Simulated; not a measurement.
# F6KRb2Bi, PBE: a self-consistent calculation at fixed positions

Program: an electronic-structure code (development build), plane waves with its own PAW datasets. The cell is disordered. It was generated, and needn't be a real material.

## Input

Lengths are in Å, energies in eV and positions fractional. Keys for the starting density, mixing and convergence are left out.

```yaml
crystal:
  lattice:
    - [5.413251, -0.077174, -0.281204]
    - [-0.43645, 7.09675, 0.262284]
    - [-0.359978, 0.446188, 5.662587]
  atoms:
    - { symbol: F, position: [0.438616, 0.692617, 0.661824] }
    - { symbol: F, position: [0.755538, 0.754051, 0.765466] }
    - { symbol: F, position: [0.255817, 0.78738, 0.856472] }
    - { symbol: F, position: [0.141499, 0.48925, 0.459359] }
    - { symbol: F, position: [0.113036, 0.196098, 0.734907] }
    - { symbol: F, position: [0.924834, 0.00455, 0.867415] }
    - { symbol: K, position: [0.930368, 0.431883, 0.016361] }
    - { symbol: Rb, position: [0.560078, 0.211, 0.519916] }
    - { symbol: Rb, position: [0.008237, 0.868842, 0.357335] }
    - { symbol: Bi, position: [0.468986, 0.633173, 0.200063] }
kpoints:
  mp_grid: { grid: [4, 3, 3], shift: [0.5, 0.0, 0.0] }
magnetization:
  spin_polarized: false
scf:
  occupations: { method: fermi_dirac }
  lower_state_search: "off"
hamiltonian:
  pseudopotentials: { kind: paw }
  xc: pbe
basis:
  ecutwfc: 420
```

## Result

- Free energy: -25313.7467 eV per cell, -2531.3747 eV per atom (its zero depends on the PAW datasets)
- Energy extrapolated to zero smearing: -25313.6490 eV per cell
- Valence electrons: 84
- k-points at the start of the run: 18
- Spin: not polarised

Electrons near each atom are the smooth valence density's integral over a sphere (radii in Å: F 0.96, K 1.40, Rb 1.40, Bi 1.40). The spheres may overlap, only waves up to 11 Å⁻¹ are summed, and the values aren't ionic charges.

| Atom | Electrons |
|---|---|
| F 1 | 6.58 |
| F 2 | 6.56 |
| F 3 | 6.60 |
| F 4 | 6.61 |
| F 5 | 6.58 |
| F 6 | 6.55 |
| K 7 | 7.85 |
| Rb 8 | 7.45 |
| Rb 9 | 7.48 |
| Bi 10 | 12.65 |

Long-wave Fourier components of the smooth valence density, as its integral over the cell times exp(-iG·r), in electrons:

| h k l | d, Å | Re | Im |
|---|---|---|---|
| 0 1 0 | 7.050 | -7.22 | 17.4 |
| 0 0 1 | 5.618 | -1.47 | 10.6 |
| 1 0 0 | 5.373 | 4.35 | -6.15 |
| 0 1 1 | 4.652 | 1.63 | 17.6 |
| 1 -1 0 | 4.413 | 6.74 | 16.1 |
| 0 1 -1 | 4.174 | -0.67 | -7.30 |
| 1 1 0 | 4.147 | 11.9 | -5.63 |
| 1 0 -1 | 4.111 | 7.25 | -1.85 |
| 1 -1 -1 | 3.772 | 2.82 | -1.96 |
| 1 0 1 | 3.690 | 5.69 | 11.6 |
| 0 2 0 | 3.525 | -10.2 | -5.92 |
| 1 1 -1 | 3.365 | -1.31 | -8.88 |
| 1 1 1 | 3.308 | 9.81 | -17.2 |
| 1 -1 1 | 3.231 | -2.76 | 5.63 |

This state isn't known to be the ground state.
